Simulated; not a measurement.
# V2O8Mo, a composed functional: a self-consistent calculation at fixed positions

Program: an electronic-structure code (development build), plane waves with its own PAW datasets. The cell matches entry 1538319 of the Crystallography Open Database, at 0.987 times its volume per atom.

## Input

Lengths are in Å, energies in eV and positions fractional. Keys for the starting density, mixing and convergence are left out.

```yaml
crystal:
  lattice:
    - [9.65677273, 1.80193388, 0.0]
    - [9.65677273, -1.80193388, 0.0]
    - [0.0, 0.0, -4.11159499]
  atoms:
    - { symbol: V, position: [0.1866, 0.1866, 0.0246] }
    - { symbol: V, position: [0.8134, 0.8134, 0.0246] }
    - { symbol: O, position: [0.189, 0.189, 0.4823] }
    - { symbol: O, position: [0.811, 0.811, 0.4823] }
    - { symbol: O, position: [0.0961, 0.0961, 0.9064] }
    - { symbol: O, position: [0.9039, 0.9039, 0.9064] }
    - { symbol: Mo, position: [0.0, 0.0, 0.0284] }
    - { symbol: O, position: [0.7018, 0.7018, 0.8885] }
    - { symbol: O, position: [0.2982, 0.2982, 0.8885] }
    - { symbol: O, position: [0.0, 0.0, 0.4446] }
    - { symbol: O, position: [0.5, 0.5, 0.0704] }
kpoints:
  mp_grid: { grid: [5, 5, 5], shift: [0.5, 0.5, 0.0] }
magnetization:
  spin_polarized: false
scf:
  occupations: { method: fermi_dirac }
  lower_state_search: "off"
hamiltonian:
  pseudopotentials: { kind: paw }
  xc:
    exchange: { pbe: { weight: 1.0, kappa: 0.465, mu: 0.2126 } }
    correlation: pbesol
basis:
  ecutwfc: 420
```

## Result

- Free energy: -15297.4258 eV per cell, -1390.6751 eV per atom (its zero depends on the PAW datasets)
- Energy extrapolated to zero smearing: -15297.4025 eV per cell
- Valence electrons: 88
- k-points at the start of the run: 27
- Spin: not polarised

Electrons near each atom are the smooth valence density's integral over a sphere (radii in Å: V 1.40, O 0.95, Mo 1.40). The spheres may overlap, only waves up to 11 Å⁻¹ are summed, and the values aren't ionic charges.

| Atom | Electrons |
|---|---|
| V 1 | 13.10 |
| V 2 | 13.10 |
| O 3 | 5.46 |
| O 4 | 5.46 |
| O 5 | 5.68 |
| O 6 | 5.68 |
| Mo 7 | 14.26 |
| O 8 | 5.63 |
| O 9 | 5.63 |
| O 10 | 5.73 |
| O 11 | 5.89 |

Long-wave Fourier components of the smooth valence density, as the integral over the cell of the density times exp(-iG·r), in electrons:

| h k l | d, Å | Re | Im |
|---|---|---|---|
| 1 1 0 | 9.657 | -6.37 | 0.00 |
| 2 2 0 | 4.828 | 16.8 | 0.00 |
| 0 0 1 | 4.112 | 34.5 | 2.41 |
| 1 1 1 | 3.783 | -0.27 | -5.96 |
| 1 1 -1 | 3.783 | -0.27 | 5.96 |
| 0 1 0 | 3.543 | 24.2 | 0.00 |
| 1 0 0 | 3.543 | 24.2 | 0.00 |
| 3 3 0 | 3.219 | 29.8 | 0.00 |
| 1 2 0 | 3.145 | -11.1 | 0.00 |
| 2 1 0 | 3.145 | -11.1 | 0.00 |
| 2 2 1 | 3.130 | 3.57 | -6.69 |
| 2 2 -1 | 3.130 | 3.57 | 6.69 |
| 0 1 1 | 2.684 | 5.42 | -0.01 |
| 0 1 -1 | 2.684 | 5.42 | 0.01 |

This state isn't known to be the ground state.
